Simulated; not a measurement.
# SiPAu2Ca2, PBE: a self-consistent calculation at fixed positions

Program: an electronic-structure code (development build), plane waves with its own PAW datasets. The cell is a crystal's, with a point defect. It was generated, and needn't be a real material.

## Input

Lengths are in Å, energies in eV and positions fractional. Keys for the starting density, mixing and convergence are left out.

```yaml
crystal:
  lattice:
    - [4.379818, -0.011092, -0.07428]
    - [-2.199515, 3.759288, -0.092939]
    - [-0.13771, -0.278467, 7.8578]
  atoms:
    - { symbol: Si, position: [0.326834, 0.670906, 0.75063] }
    - { symbol: P, position: [0.66957, 0.343207, 0.250605] }
    - { symbol: Au, position: [0.343904, 0.666817, 0.255769] }
    - { symbol: Au, position: [0.674109, 0.321508, 0.750045] }
    - { symbol: Ca, position: [0.986384, 0.995733, 0.990499] }
    - { symbol: Ca, position: [0.994698, 0.988071, 0.500501] }
kpoints:
  mp_grid: { grid: [5, 5, 3], shift: [0.0, 0.0, 0.0] }
magnetization:
  spin_polarized: false
scf:
  occupations: { method: gaussian, width: 0.1871 }
  lower_state_search: "off"
hamiltonian:
  pseudopotentials: { kind: paw }
  xc: pbe
total_charge: 1
basis:
  ecutwfc: 420
```

## Result

- Free energy: -31338.9282 eV per cell, -5223.1547 eV per atom (its zero depends on the PAW datasets)
- Energy extrapolated to zero smearing: -31338.8879 eV per cell
- Valence electrons: 66
- k-points at the start of the run: 38
- Spin: not polarised

Electrons near each atom are the smooth valence density's integral over a sphere (radii in Å: Si 1.40, P 1.39, Au 1.40, Ca 1.40). The spheres may overlap, only waves up to 11 Å⁻¹ are summed, and the values aren't ionic charges.

| Atom | Electrons |
|---|---|
| Si 1 | 3.27 |
| P 2 | 4.43 |
| Au 3 | 17.86 |
| Au 4 | 17.93 |
| Ca 5 | 8.36 |
| Ca 6 | 8.37 |

Long-wave Fourier components of the smooth valence density, as its integral over the cell times exp(-iG·r), in electrons:

| h k l | d, Å | Re | Im |
|---|---|---|---|
| 0 0 1 | 7.840 | -0.66 | -0.41 |
| 0 0 2 | 3.920 | -19.3 | 1.85 |
| 1 -1 0 | 3.791 | -3.44 | 0.56 |
| 1 0 0 | 3.769 | -2.94 | 2.38 |
| 0 1 0 | 3.747 | -1.98 | -0.48 |
| 1 0 -1 | 3.486 | 19.5 | -1.43 |
| 0 1 -1 | 3.477 | -19.7 | -2.57 |
| 1 -1 1 | 3.421 | 18.9 | -1.21 |
| 1 -1 -1 | 3.406 | -18.5 | 1.62 |
| 1 0 1 | 3.313 | -18.5 | 2.74 |
| 0 1 1 | 3.292 | 19.6 | 1.08 |
| 1 0 -2 | 2.810 | 22.1 | -0.69 |
| 0 1 -2 | 2.809 | 22.6 | 1.21 |
| 1 -1 2 | 2.733 | 21.7 | -0.17 |

This state isn't known to be the ground state.
